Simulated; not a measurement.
# Rh3B2Ce, PBE: a self-consistent calculation at fixed positions

Program: an electronic-structure code (development build), plane waves with its own PAW datasets. The cell is strained, with displaced atoms. It was generated, and needn't be a real material.

## Input

Lengths are in Å, energies in eV and positions fractional. Keys for the starting density, mixing and convergence are left out.

```yaml
crystal:
  lattice:
    - [5.59945, 0.18201, 0.062675]
    - [-2.6421, 4.786948, -0.066792]
    - [0.035291, -0.023052, 3.073053]
  atoms:
    - { symbol: Rh, position: [0.005334, 0.501072, 0.488194] }
    - { symbol: Rh, position: [0.502606, 0.012967, 0.529354] }
    - { symbol: Rh, position: [0.488813, 0.488149, 0.476165] }
    - { symbol: B, position: [0.33655, 0.668605, 0.006854] }
    - { symbol: B, position: [0.658712, 0.32474, 7.2e-05] }
    - { symbol: Ce, position: [0.005461, 0.021334, 0.014515] }
kpoints:
  mp_grid: { grid: [4, 4, 6], shift: [0.5, 0.5, 0.5] }
magnetization:
  spin_polarized: true
scf:
  occupations: { method: fermi_dirac }
hamiltonian:
  pseudopotentials: { kind: paw }
  xc: pbe
basis:
  ecutwfc: 420
```

## Result

- Free energy: -26099.8569 eV per cell, -4349.9761 eV per atom (its zero depends on the PAW datasets)
- Energy extrapolated to zero smearing: -26099.7560 eV per cell
- Valence electrons: 69
- k-points at the start of the run: 48
- Spin: collinear
- Total spin moment of the cell: about 0.8 μB

Electrons near each atom are the smooth valence density's integral over a sphere (radii in Å: Rh 1.40, B 1.15, Ce 1.40). The spheres may overlap, only waves up to 11 Å⁻¹ are summed, and the values aren't ionic charges. The spin moments are the program's own, from other spheres that don't overlap.

| Atom | Electrons | Spin moment, μB |
|---|---|---|
| Rh 1 | 16.44 | -0.02 |
| Rh 2 | 16.55 | -0.01 |
| Rh 3 | 16.59 | -0.01 |
| B 4 | 2.90 | 0.00 |
| B 5 | 2.99 | 0.00 |
| Ce 6 | 9.44 | 0.70 |

Long-wave Fourier components of the smooth valence density, as its integral over the cell times exp(-iG·r), in electrons:

| h k l | d, Å | Re | Im |
|---|---|---|---|
| 1 0 0 | 4.990 | -8.35 | -1.57 |
| 0 1 0 | 4.870 | -8.17 | -3.26 |
| 1 -1 0 | 4.717 | -8.19 | 0.21 |
| 0 0 1 | 3.072 | -24.9 | -0.94 |
| 1 1 0 | 2.890 | -3.81 | 2.30 |
| 2 -1 0 | 2.795 | -3.77 | 0.72 |
| 1 -2 0 | 2.731 | -3.82 | -0.05 |
| 1 0 1 | 2.631 | 11.3 | -0.64 |
| 0 1 -1 | 2.617 | 11.8 | -2.67 |
| 1 -1 1 | 2.607 | 11.8 | -2.01 |
| 1 0 -1 | 2.601 | 11.6 | 2.00 |
| 0 1 1 | 2.580 | 11.6 | 4.44 |
| 1 -1 -1 | 2.543 | 11.0 | 3.35 |
| 2 0 0 | 2.495 | 28.9 | 0.08 |

This state isn't known to be the ground state. An open f shell has many self-consistent states, and a run often ends in a higher one.
